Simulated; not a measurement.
# O2N4H8C2, r2SCAN: a self-consistent calculation at fixed positions

Program: an electronic-structure code (development build), plane waves with its own PAW datasets. The cell matches entry 1566509 of the Crystallography Open Database, at 1.044 times its volume per atom.

## Input

Lengths are in Å, energies in eV and positions fractional. Keys for the starting density, mixing and convergence are left out.

```yaml
crystal:
  lattice:
    - [5.65845033, 0.0, 0.0]
    - [0.0, 5.65845033, 0.0]
    - [0.0, 0.0, 4.7535852]
  atoms:
    - { symbol: O, position: [0.0, 0.5, 0.59609] }
    - { symbol: O, position: [0.5, 0.0, 0.40391] }
    - { symbol: "N", position: [0.14465, 0.64465, 0.179] }
    - { symbol: "N", position: [0.64465, 0.85535, 0.821] }
    - { symbol: "N", position: [0.85535, 0.35535, 0.179] }
    - { symbol: "N", position: [0.35535, 0.14465, 0.821] }
    - { symbol: H, position: [0.2547, 0.7547, 0.2838] }
    - { symbol: H, position: [0.7547, 0.7453, 0.7162] }
    - { symbol: H, position: [0.7453, 0.2453, 0.2838] }
    - { symbol: H, position: [0.2453, 0.2547, 0.7162] }
    - { symbol: H, position: [0.1433, 0.6433, 0.9672] }
    - { symbol: H, position: [0.6433, 0.8567, 0.0328] }
    - { symbol: H, position: [0.8567, 0.3567, 0.9672] }
    - { symbol: H, position: [0.3567, 0.1433, 0.0328] }
    - { symbol: C, position: [0.0, 0.5, 0.32826] }
    - { symbol: C, position: [0.5, 0.0, 0.67174] }
kpoints:
  mp_grid: { grid: [3, 3, 4], shift: [0.0, 0.0, 0.5] }
magnetization:
  spin_polarized: false
scf:
  occupations: { method: fermi_dirac, width: 0.1384 }
  lower_state_search: "off"
hamiltonian:
  pseudopotentials: { kind: paw }
  xc: r2scan
basis:
  ecutwfc: 500
```

## Result

- Free energy: -3310.8153 eV per cell, -206.9260 eV per atom (its zero depends on the PAW datasets)
- Energy extrapolated to zero smearing: -3310.8153 eV per cell
- Valence electrons: 48
- k-points at the start of the run: 6
- Spin: not polarised

Electrons near each atom are the smooth valence density's integral over a sphere (radii in Å: O 0.95, N 1.02, H 0.66, C 1.06). The spheres may overlap, only waves up to 11 Å⁻¹ are summed, and the values aren't ionic charges.

| Atom | Electrons |
|---|---|
| O 1 | 5.97 |
| O 2 | 5.97 |
| N 3 | 5.64 |
| N 4 | 5.64 |
| N 5 | 5.64 |
| N 6 | 5.64 |
| H 7 | 0.95 |
| H 8 | 0.95 |
| H 9 | 0.95 |
| H 10 | 0.95 |
| H 11 | 0.96 |
| H 12 | 0.96 |
| H 13 | 0.96 |
| H 14 | 0.96 |
| C 15 | 5.46 |
| C 16 | 5.46 |

Long-wave Fourier components of the smooth valence density, as its integral over the cell times exp(-iG·r), in electrons:

| h k l | d, Å | Re | Im |
|---|---|---|---|
| 0 0 1 | 4.754 | -1.88 | 0.00 |
| 1 1 0 | 4.001 | -22.7 | 0.00 |
| 1 -1 0 | 4.001 | -22.7 | 0.00 |
| 0 1 1 | 3.640 | 0.00 | 7.00 |
| 0 1 -1 | 3.640 | 0.00 | -7.00 |
| 1 0 1 | 3.640 | 0.00 | -7.00 |
| 1 0 -1 | 3.640 | 0.00 | 7.00 |
| 1 1 1 | 3.061 | 6.42 | -9.83 |
| 1 1 -1 | 3.061 | 6.42 | 9.83 |
| 1 -1 1 | 3.061 | 6.42 | 9.83 |
| 1 -1 -1 | 3.061 | 6.42 | -9.83 |
| 0 2 0 | 2.829 | 6.78 | 0.00 |
| 2 0 0 | 2.829 | 6.78 | 0.00 |
| 1 2 0 | 2.530 | -10.5 | 0.00 |

This state isn't known to be the ground state.
